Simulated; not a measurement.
# Zn6W4, r2SCAN0: a self-consistent calculation at fixed positions

Program: an electronic-structure code (development build), plane waves with its own PAW datasets. The cell is a known structure type with other elements put in, then strained and with its atoms displaced. It was generated, and needn't be a real material.

## Input

Lengths are in Å, energies in eV and positions fractional. Keys for the starting density, mixing and convergence are left out.

```yaml
crystal:
  lattice:
    - [5.526955, -0.062305, 0.035739]
    - [-0.062305, 5.653486, -0.07495]
    - [0.035739, -0.07495, 5.467825]
  atoms:
    - { symbol: Zn, position: [0.981797, 0.472107, 0.503436] }
    - { symbol: Zn, position: [0.97354, 0.48357, 0.025235] }
    - { symbol: Zn, position: [0.513485, 0.997136, 0.472982] }
    - { symbol: Zn, position: [0.995845, 0.025252, 0.516543] }
    - { symbol: Zn, position: [0.518292, 0.018142, 0.981653] }
    - { symbol: Zn, position: [0.487366, 0.50435, 0.003274] }
    - { symbol: W, position: [0.277855, 0.243919, 0.262639] }
    - { symbol: W, position: [0.239376, 0.732178, 0.754203] }
    - { symbol: W, position: [0.768605, 0.73577, 0.233236] }
    - { symbol: W, position: [0.756323, 0.269847, 0.750718] }
kpoints:
  mp_grid: { grid: [2, 2, 2], shift: [0, 0, 0] }
magnetization:
  spin_polarized: false
scf:
  occupations: { method: gaussian, width: 0.0178 }
hamiltonian:
  pseudopotentials: { kind: paw }
  xc: r2scan0
basis:
  ecutwfc: 500
```

## Result

The hybrid ran on the mesh above. Its free energy and density were then corrected to a 3×3×4 mesh, by adding the change that an r2SCAN run showed between the two meshes.

- Free energy: -61493.5872 eV per cell, -6149.3587 eV per atom (its zero depends on the PAW datasets)
- Valence electrons: 128
- k-points at the start of the run: 8
- Spin: not polarised

Electrons near each atom are the smooth valence density's integral over a sphere (radii in Å: Zn 1.40, W 1.40). The spheres may overlap, only waves up to 11 Å⁻¹ are summed, and the values aren't ionic charges.

| Atom | Electrons |
|---|---|
| Zn 1 | 12.36 |
| Zn 2 | 12.48 |
| Zn 3 | 12.03 |
| Zn 4 | 12.04 |
| Zn 5 | 12.02 |
| Zn 6 | 12.21 |
| W 7 | 12.52 |
| W 8 | 12.30 |
| W 9 | 12.59 |
| W 10 | 12.83 |

Long-wave Fourier components of the smooth valence density, as its integral over the cell times exp(-iG·r), in electrons:

| h k l | d, Å | Re | Im |
|---|---|---|---|
| 0 1 0 | 5.651 | -3.28 | -5.44 |
| 1 0 0 | 5.526 | 0.48 | 4.67 |
| 0 0 1 | 5.466 | 0.65 | -1.04 |
| 1 -1 0 | 3.995 | -19.8 | -0.57 |
| 0 1 -1 | 3.982 | -19.4 | 2.96 |
| 1 0 1 | 3.911 | -18.8 | 3.23 |
| 1 1 0 | 3.908 | -18.4 | -1.62 |
| 0 1 1 | 3.877 | -18.8 | 3.36 |
| 1 0 -1 | 3.862 | -19.1 | -0.73 |
| 1 -1 1 | 3.269 | -3.03 | -31.5 |
| 1 1 -1 | 3.194 | -0.51 | -29.8 |
| 1 -1 -1 | 3.183 | 3.15 | 25.3 |
| 1 1 1 | 3.165 | 1.18 | 35.8 |
| 0 2 0 | 2.825 | 21.1 | -1.71 |

This state isn't known to be the ground state.
